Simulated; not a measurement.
# Eu4Ga4Mg4, a composed functional: a self-consistent calculation at fixed positions

Program: an electronic-structure code (development build), plane waves with its own PAW datasets. The cell is a known structure type with other elements put in, at an estimated volume. It was generated, and needn't be a real material.

## Input

Lengths are in Å, energies in eV and positions fractional. Keys for the starting density, mixing and convergence are left out.

```yaml
crystal:
  lattice:
    - [7.698109, 0.0, 0.0]
    - [0.0, 4.619589, 0.0]
    - [0.0, 0.0, 8.331771]
  atoms:
    - { symbol: Eu, position: [0.01061, 0.25, 0.69129] }
    - { symbol: Eu, position: [0.48939, 0.75, 0.19129] }
    - { symbol: Eu, position: [0.51061, 0.25, 0.80871] }
    - { symbol: Eu, position: [0.98939, 0.75, 0.30871] }
    - { symbol: Ga, position: [0.27654, 0.25, 0.39392] }
    - { symbol: Ga, position: [0.22346, 0.75, 0.89392] }
    - { symbol: Ga, position: [0.77654, 0.25, 0.10608] }
    - { symbol: Ga, position: [0.72346, 0.75, 0.60608] }
    - { symbol: Mg, position: [0.15234, 0.25, 0.06949] }
    - { symbol: Mg, position: [0.34766, 0.75, 0.56949] }
    - { symbol: Mg, position: [0.65234, 0.25, 0.43051] }
    - { symbol: Mg, position: [0.84766, 0.75, 0.93051] }
kpoints:
  mp_grid: { grid: [3, 4, 2], shift: [0.0, 0.5, 0.5] }
magnetization:
  spin_polarized: false
scf:
  occupations: { method: fermi_dirac }
  lower_state_search: "off"
hamiltonian:
  pseudopotentials: { kind: paw }
  xc: { exchange: { pbe: 0.86, b88: 0.14 }, correlation: pbesol }
basis:
  ecutwfc: 420
```

## Result

- Free energy: -57973.7306 eV per cell, -4831.1442 eV per atom (its zero depends on the PAW datasets)
- Energy extrapolated to zero smearing: -57971.9854 eV per cell
- Valence electrons: 160
- k-points at the start of the run: 4
- Spin: not polarised

Electrons near each atom are the smooth valence density's integral over a sphere (radii in Å: Eu 1.40, Ga 1.40, Mg 1.40). The spheres may overlap, only waves up to 11 Å⁻¹ are summed, and the values aren't ionic charges.

| Atom | Electrons |
|---|---|
| Eu 1 | 14.73 |
| Eu 2 | 14.73 |
| Eu 3 | 14.73 |
| Eu 4 | 14.73 |
| Ga 5 | 12.02 |
| Ga 6 | 12.02 |
| Ga 7 | 12.02 |
| Ga 8 | 12.02 |
| Mg 9 | 8.97 |
| Mg 10 | 8.97 |
| Mg 11 | 8.97 |
| Mg 12 | 8.97 |

Long-wave Fourier components of the smooth valence density, as the integral over the cell of the density times exp(-iG·r), in electrons:

| h k l | d, Å | Re | Im |
|---|---|---|---|
| 1 0 1 | 5.654 | 4.29 | 0.00 |
| 1 0 -1 | 5.654 | 4.29 | 0.00 |
| 0 0 2 | 4.166 | -5.30 | 0.00 |
| 0 1 1 | 4.040 | 5.03 | 0.00 |
| 0 1 -1 | 4.040 | -5.03 | 0.00 |
| 2 0 0 | 3.849 | -3.64 | 0.00 |
| 1 0 2 | 3.664 | 17.5 | 0.00 |
| 1 0 -2 | 3.664 | -17.5 | 0.00 |
| 1 1 1 | 3.577 | 9.36 | 0.00 |
| 1 1 -1 | 3.577 | 9.36 | 0.00 |
| 1 -1 1 | 3.577 | -9.36 | 0.00 |
| 1 -1 -1 | 3.577 | -9.36 | 0.00 |
| 2 0 1 | 3.494 | 1.38 | 0.00 |
| 2 0 -1 | 3.494 | -1.38 | 0.00 |

This state isn't known to be the ground state. Spin polarisation was switched off, and a magnetic state may lie much lower.
